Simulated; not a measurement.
# Sn3Li3Mg3Pd3, a composed functional: a self-consistent calculation at fixed positions

Program: an electronic-structure code (development build), plane waves with its own PAW datasets. The cell is a slab in vacuum. It was generated, and needn't be a real material.

## Input

Lengths are in Å, energies in eV and positions fractional. Keys for the starting density, mixing and convergence are left out.

```yaml
crystal:
  lattice:
    - [4.635976, 0.0, 0.0]
    - [2.286292, -3.904167, 0.0]
    - [0.0, 0.0, 26.64105671]
  atoms:
    - { symbol: Sn, position: [0.208432, 0.280568, 0.37142698] }
    - { symbol: Sn, position: [0.564212, 0.494258, 0.50592637] }
    - { symbol: Sn, position: [0.769172, 0.910678, 0.64123275] }
    - { symbol: Li, position: [0.892172, 0.850412, 0.34543055] }
    - { symbol: Li, position: [0.189361, 0.249128, 0.4730731] }
    - { symbol: Li, position: [0.564164, 0.506739, 0.61283352] }
    - { symbol: Mg, position: [0.608393, 0.523878, 0.31905641] }
    - { symbol: Mg, position: [0.856057, 0.932004, 0.44182509] }
    - { symbol: Mg, position: [0.178865, 0.145842, 0.57442795] }
    - { symbol: Pd, position: [0.575006, 0.514744, 0.40626177] }
    - { symbol: Pd, position: [0.853586, 0.900695, 0.5387041] }
    - { symbol: Pd, position: [0.181463, 0.2092, 0.68094359] }
kpoints:
  mp_grid: { grid: [5, 5, 1], shift: [0.0, 0.0, 0.0] }
magnetization:
  spin_polarized: false
scf:
  occupations: { method: fermi_dirac }
  lower_state_search: "off"
hamiltonian:
  pseudopotentials: { kind: paw }
  xc: { exchange: rpbe, correlation: lda }
efield:
  axis: 3
  dipole_correction: true
basis:
  ecutwfc: 420
```

## Result

- Free energy: -45808.0260 eV per cell, -3817.3355 eV per atom (its zero depends on the PAW datasets)
- Energy extrapolated to zero smearing: -45807.9639 eV per cell
- Valence electrons: 135
- k-points at the start of the run: 13
- Spin: not polarised

Electrons near each atom are the smooth valence density's integral over a sphere (radii in Å: Sn 1.40, Li 1.40, Mg 1.40, Pd 1.40). The spheres may overlap, only waves up to 11 Å⁻¹ are summed, and the values aren't ionic charges.

| Atom | Electrons |
|---|---|
| Sn 1 | 12.51 |
| Sn 2 | 12.53 |
| Sn 3 | 12.37 |
| Li 4 | 3.03 |
| Li 5 | 2.93 |
| Li 6 | 2.91 |
| Mg 7 | 9.11 |
| Mg 8 | 9.19 |
| Mg 9 | 9.08 |
| Pd 10 | 17.62 |
| Pd 11 | 17.56 |
| Pd 12 | 17.16 |

Long-wave Fourier components of the smooth valence density, as its integral over the cell times exp(-iG·r), in electrons:

| h k l | d, Å | Re | Im |
|---|---|---|---|
| 0 0 1 | 26.641 | -101 | 2.76 |
| 0 0 2 | 13.320 | 29.9 | 0.78 |
| 0 0 3 | 8.880 | 20.4 | -7.27 |
| 0 0 4 | 6.660 | -22.1 | 6.67 |
| 0 0 5 | 5.328 | -2.62 | 5.29 |
| 0 0 6 | 4.440 | 15.5 | -20.8 |
| 1 0 0 | 4.000 | -0.88 | 13.3 |
| 1 1 0 | 3.972 | -0.10 | -2.34 |
| 1 0 1 | 3.956 | 8.62 | 0.18 |
| 1 0 -1 | 3.956 | -6.55 | -30.6 |
| 1 1 1 | 3.929 | -9.59 | -20.6 |
| 1 1 -1 | 3.929 | -1.65 | 13.8 |
| 0 1 0 | 3.904 | 0.89 | -11.0 |
| 0 1 1 | 3.863 | 3.91 | 28.7 |

This state isn't known to be the ground state.
